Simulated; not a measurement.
# Ga3Mg3La3, PBE: a self-consistent calculation at fixed positions

Program: an electronic-structure code (development build), plane waves with its own PAW datasets. The cell is strained, with displaced atoms. It was generated, and needn't be a real material.

## Input

Lengths are in Å, energies in eV and positions fractional. Keys for the starting density, mixing and convergence are left out.

```yaml
crystal:
  lattice:
    - [7.771781, -0.000783, 0.025686]
    - [-3.886569, 6.640828, -0.015283]
    - [0.015529, -0.001704, 4.543243]
  atoms:
    - { symbol: Ga, position: [0.330551, 0.660611, 0.487866] }
    - { symbol: Ga, position: [0.667419, 0.33446, 0.512312] }
    - { symbol: Ga, position: [0.004393, 0.006665, 0.997397] }
    - { symbol: Mg, position: [0.241195, 0.99258, 0.49763] }
    - { symbol: Mg, position: [0.762363, 0.751304, 0.495421] }
    - { symbol: Mg, position: [0.00264, 0.2471, 0.504968] }
    - { symbol: La, position: [0.58347, 0.998392, 0.990534] }
    - { symbol: La, position: [0.424389, 0.423162, 0.995242] }
    - { symbol: La, position: [0.9987, 0.578242, 0.995779] }
kpoints:
  mp_grid: { grid: [3, 3, 4], shift: [0.0, 0.5, 0.5] }
magnetization:
  spin_polarized: false
scf:
  occupations: { method: fermi_dirac, width: 0.0254 }
  lower_state_search: "off"
hamiltonian:
  pseudopotentials: { kind: paw }
  xc: pbe
basis:
  ecutwfc: 420
```

## Result

- Free energy: -35875.1082 eV per cell, -3986.1231 eV per atom (its zero depends on the PAW datasets)
- Energy extrapolated to zero smearing: -35875.1075 eV per cell
- Valence electrons: 102
- k-points at the start of the run: 18
- Spin: not polarised

Electrons near each atom are the smooth valence density's integral over a sphere (radii in Å: Ga 1.40, Mg 1.40, La 1.40). The spheres may overlap, only waves up to 11 Å⁻¹ are summed, and the values aren't ionic charges.

| Atom | Electrons |
|---|---|
| Ga 1 | 12.02 |
| Ga 2 | 12.03 |
| Ga 3 | 11.97 |
| Mg 4 | 8.90 |
| Mg 5 | 8.91 |
| Mg 6 | 8.90 |
| La 7 | 8.18 |
| La 8 | 8.21 |
| La 9 | 8.20 |

Long-wave Fourier components of the smooth valence density, as its integral over the cell times exp(-iG·r), in electrons:

| h k l | d, Å | Re | Im |
|---|---|---|---|
| 1 -1 0 | 6.708 | 3.23 | -0.17 |
| 1 0 0 | 6.707 | 3.92 | -0.12 |
| 0 1 0 | 6.640 | 2.13 | -0.11 |
| 0 0 1 | 4.543 | -15.6 | 0.88 |
| 2 -1 0 | 3.886 | 17.6 | 4.59 |
| 1 -2 0 | 3.847 | 15.7 | -4.84 |
| 1 1 0 | 3.846 | 17.3 | -5.18 |
| 1 -1 1 | 3.772 | 8.91 | 0.40 |
| 1 0 1 | 3.771 | 5.84 | 0.28 |
| 1 0 -1 | 3.752 | 8.54 | 0.11 |
| 1 -1 -1 | 3.751 | 7.09 | 1.04 |
| 0 1 -1 | 3.751 | 6.68 | -0.65 |
| 0 1 1 | 3.748 | 10.3 | -0.42 |
| 2 -2 0 | 3.354 | 1.58 | -0.42 |

This state isn't known to be the ground state.
